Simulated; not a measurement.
# In4La2, r2SCAN: a self-consistent calculation at fixed positions

Program: an electronic-structure code (development build), plane waves with its own PAW datasets. The cell is a known structure type with other elements put in, then strained and with its atoms displaced. It was generated, and needn't be a real material.

## Input

Lengths are in Å, energies in eV and positions fractional. Keys for the starting density, mixing and convergence are left out.

```yaml
crystal:
  lattice:
    - [-0.010675, 4.79642, 0.024078]
    - [4.834032, -0.010675, 0.054292]
    - [2.324489, 2.354204, -7.553606]
  atoms:
    - { symbol: In, position: [0.396352, 0.417016, 0.169761] }
    - { symbol: In, position: [0.130185, 0.681371, 0.673259] }
    - { symbol: In, position: [0.31576, 0.83047, 0.332606] }
    - { symbol: In, position: [0.620649, 0.595783, 0.823132] }
    - { symbol: La, position: [0.998012, 0.028892, 0.978763] }
    - { symbol: La, position: [0.762574, 0.247476, 0.518815] }
kpoints:
  mp_grid: { grid: [4, 4, 3], shift: [0.0, 0.5, 0.5] }
magnetization:
  spin_polarized: false
scf:
  occupations: { method: fermi_dirac }
  lower_state_search: "off"
hamiltonian:
  pseudopotentials: { kind: paw }
  xc: r2scan
basis:
  ecutwfc: 500
```

## Result

- Free energy: -34979.1587 eV per cell, -5829.8598 eV per atom (its zero depends on the PAW datasets)
- Energy extrapolated to zero smearing: -34979.0932 eV per cell
- Valence electrons: 74
- k-points at the start of the run: 24
- Spin: not polarised

Electrons near each atom are the smooth valence density's integral over a sphere (radii in Å: In 1.40, La 1.40). The spheres may overlap, only waves up to 11 Å⁻¹ are summed, and the values aren't ionic charges.

| Atom | Electrons |
|---|---|
| In 1 | 11.64 |
| In 2 | 11.82 |
| In 3 | 11.66 |
| In 4 | 11.80 |
| La 5 | 8.11 |
| La 6 | 8.12 |

Long-wave Fourier components of the smooth valence density, as its integral over the cell times exp(-iG·r), in electrons:

| h k l | d, Å | Re | Im |
|---|---|---|---|
| 0 0 1 | 7.591 | -0.41 | 2.75 |
| 0 1 0 | 4.636 | -9.65 | 10.7 |
| 1 0 0 | 4.587 | -5.17 | -8.92 |
| 0 1 1 | 4.575 | -10.9 | -9.87 |
| 1 0 1 | 4.560 | -16.0 | 12.5 |
| 0 0 2 | 3.796 | -9.60 | 0.06 |
| 0 1 -1 | 3.536 | 5.41 | 2.71 |
| 1 0 -1 | 3.499 | 9.09 | -7.15 |
| 1 0 2 | 3.464 | 4.51 | 5.71 |
| 0 1 2 | 3.456 | 4.37 | -5.98 |
| 1 -1 0 | 3.412 | 0.22 | -2.27 |
| 1 1 1 | 3.397 | -0.12 | -2.37 |
| 1 1 0 | 3.127 | 20.7 | -0.39 |
| 1 -1 1 | 3.123 | 26.1 | 2.23 |

This state isn't known to be the ground state.
